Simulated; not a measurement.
# O6Tl6F2C2, LDA: a self-consistent calculation at fixed positions

Program: an electronic-structure code (development build), plane waves with its own PAW datasets. The cell is strained, with displaced atoms. It was generated, and needn't be a real material.

## Input

Lengths are in Å, energies in eV and positions fractional. Keys for the starting density, mixing and convergence are left out.

```yaml
crystal:
  lattice:
    - [3.5518, 6.270966, 0.024312]
    - [-3.878581, 6.521912, -0.054612]
    - [0.06378, -0.014846, 6.133798]
  atoms:
    - { symbol: O, position: [0.664835, 0.530419, 0.247402] }
    - { symbol: O, position: [0.333136, 0.490735, 0.733574] }
    - { symbol: O, position: [0.822014, 0.182807, 0.246224] }
    - { symbol: O, position: [0.168331, 0.811625, 0.751062] }
    - { symbol: O, position: [0.006146, 0.305176, 0.233359] }
    - { symbol: O, position: [0.985849, 0.706121, 0.752017] }
    - { symbol: Tl, position: [0.248581, 0.902105, 0.252811] }
    - { symbol: Tl, position: [0.735167, 0.087596, 0.736678] }
    - { symbol: Tl, position: [0.85922, 0.735971, 0.250423] }
    - { symbol: Tl, position: [0.137531, 0.280228, 0.751125] }
    - { symbol: F, position: [0.50008, 0.01362, 0.980805] }
    - { symbol: F, position: [0.469556, 0.025767, 0.478585] }
    - { symbol: C, position: [0.832161, 0.346794, 0.253151] }
    - { symbol: C, position: [0.176366, 0.664246, 0.7399] }
    - { symbol: Tl, position: [0.391369, 0.333756, 0.264026] }
    - { symbol: Tl, position: [0.58942, 0.645039, 0.728335] }
kpoints:
  mp_grid: { grid: [3, 3, 3], shift: [0.5, 0.5, 0.5] }
magnetization:
  spin_polarized: false
scf:
  occupations: { method: fermi_dirac }
  lower_state_search: "off"
hamiltonian:
  pseudopotentials: { kind: paw }
  xc: lda
basis:
  ecutwfc: 420
```

## Result

- Free energy: -72279.0898 eV per cell, -4517.4431 eV per atom (its zero depends on the PAW datasets)
- Energy extrapolated to zero smearing: -72279.0896 eV per cell
- Valence electrons: 136
- k-points at the start of the run: 14
- Spin: not polarised

Electrons near each atom are the smooth valence density's integral over a sphere (radii in Å: O 0.95, Tl 1.40, F 0.96, C 1.06). The spheres may overlap, only waves up to 11 Å⁻¹ are summed, and the values aren't ionic charges.

| Atom | Electrons |
|---|---|
| O 1 | 5.84 |
| O 2 | 5.98 |
| O 3 | 5.90 |
| O 4 | 6.28 |
| O 5 | 6.18 |
| O 6 | 5.99 |
| Tl 7 | 11.12 |
| Tl 8 | 11.15 |
| Tl 9 | 11.13 |
| Tl 10 | 11.13 |
| F 11 | 6.60 |
| F 12 | 6.61 |
| C 13 | 6.60 |
| C 14 | 7.33 |
| Tl 15 | 11.14 |
| Tl 16 | 11.13 |

Long-wave Fourier components of the smooth valence density, as its integral over the cell times exp(-iG·r), in electrons:

| h k l | d, Å | Re | Im |
|---|---|---|---|
| 0 1 0 | 6.588 | 2.48 | -0.67 |
| 1 1 0 | 6.387 | -6.50 | 2.17 |
| 1 0 0 | 6.258 | -3.94 | -1.84 |
| 0 0 1 | 6.133 | -3.38 | -0.18 |
| 0 1 -1 | 4.535 | 10.8 | 1.25 |
| 0 1 1 | 4.444 | -8.94 | -1.60 |
| 1 1 -1 | 4.432 | 12.0 | -2.13 |
| 1 1 1 | 4.415 | -13.8 | 0.99 |
| 1 0 1 | 4.415 | 9.91 | -0.01 |
| 1 0 -1 | 4.346 | -4.95 | 2.12 |
| 1 2 0 | 3.791 | -1.72 | 8.28 |
| 1 -1 0 | 3.710 | -2.18 | -2.01 |
| 2 1 0 | 3.602 | 3.33 | 0.85 |
| 0 2 0 | 3.294 | -9.90 | -2.53 |

This state isn't known to be the ground state.
